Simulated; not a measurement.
# OCH4, BLYP: a self-consistent calculation at fixed positions

Program: an electronic-structure code (development build), plane waves with its own PAW datasets. The system is an isolated atom, molecule or cluster in a periodic box.

## Input

Lengths are in Å, energies in eV and positions fractional. Keys for the starting density, mixing and convergence are left out.

```yaml
crystal:
  lattice:
    - [9.880053, 0.0, 0.0]
    - [0.0, 8.769801, 0.0]
    - [0.0, 0.0, 8.766592]
  atoms:
    - { symbol: O, position: [0.564028502, 0.596041221, 0.404106632] }
    - { symbol: C, position: [0.446042842, 0.527085625, 0.484693218] }
    - { symbol: H, position: [0.641435325, 0.527901806, 0.427880618] }
    - { symbol: H, position: [0.458480728, 0.403958779, 0.448166192] }
    - { symbol: H, position: [0.453918882, 0.546348541, 0.595893368] }
    - { symbol: H, position: [0.358564675, 0.575725572, 0.418315554] }
kpoints:
  mp_grid: { grid: [1, 1, 1], shift: [0.0, 0.0, 0.0] }
magnetization:
  spin_polarized: false
scf:
  occupations: { method: gaussian, width: 0.0388 }
  lower_state_search: "off"
hamiltonian:
  pseudopotentials: { kind: paw }
  xc: blyp
basis:
  ecutwfc: 420
```

## Result

- Free energy: -884.2994 eV per cell, -147.3832 eV per atom (its zero depends on the PAW datasets)
- Energy extrapolated to zero smearing: -884.2994 eV per cell
- Valence electrons: 14
- k-points at the start of the run: 1
- Spin: not polarised

Electrons near each atom are the smooth valence density's integral over a sphere (radii in Å: O 0.95, C 1.06, H 0.66). The spheres may overlap, only waves up to 11 Å⁻¹ are summed, and the values aren't ionic charges.

| Atom | Electrons |
|---|---|
| O 1 | 5.86 |
| C 2 | 4.61 |
| H 3 | 1.00 |
| H 4 | 0.84 |
| H 5 | 1.02 |
| H 6 | 0.84 |

Long-wave Fourier components of the smooth valence density, as its integral over the cell times exp(-iG·r), in electrons:

| h k l | d, Å | Re | Im |
|---|---|---|---|
| 1 0 0 | 9.880 | -12.1 | 0.53 |
| 0 1 0 | 8.770 | -11.8 | 4.40 |
| 0 0 1 | 8.767 | -11.8 | -4.37 |
| 1 1 0 | 6.559 | 9.15 | -3.97 |
| 1 -1 0 | 6.559 | 11.2 | 3.52 |
| 1 0 1 | 6.557 | 11.3 | 3.49 |
| 1 0 -1 | 6.557 | 8.95 | -3.87 |
| 0 1 1 | 6.200 | 11.9 | -0.03 |
| 0 1 -1 | 6.200 | 8.08 | -7.01 |
| 1 1 1 | 5.252 | -10.4 | 0.73 |
| 1 1 -1 | 5.252 | -5.24 | 5.18 |
| 1 -1 1 | 5.252 | -8.72 | -6.63 |
| 1 -1 -1 | 5.252 | -10.1 | 0.61 |
| 2 0 0 | 4.940 | 7.47 | -1.00 |

This state isn't known to be the ground state.
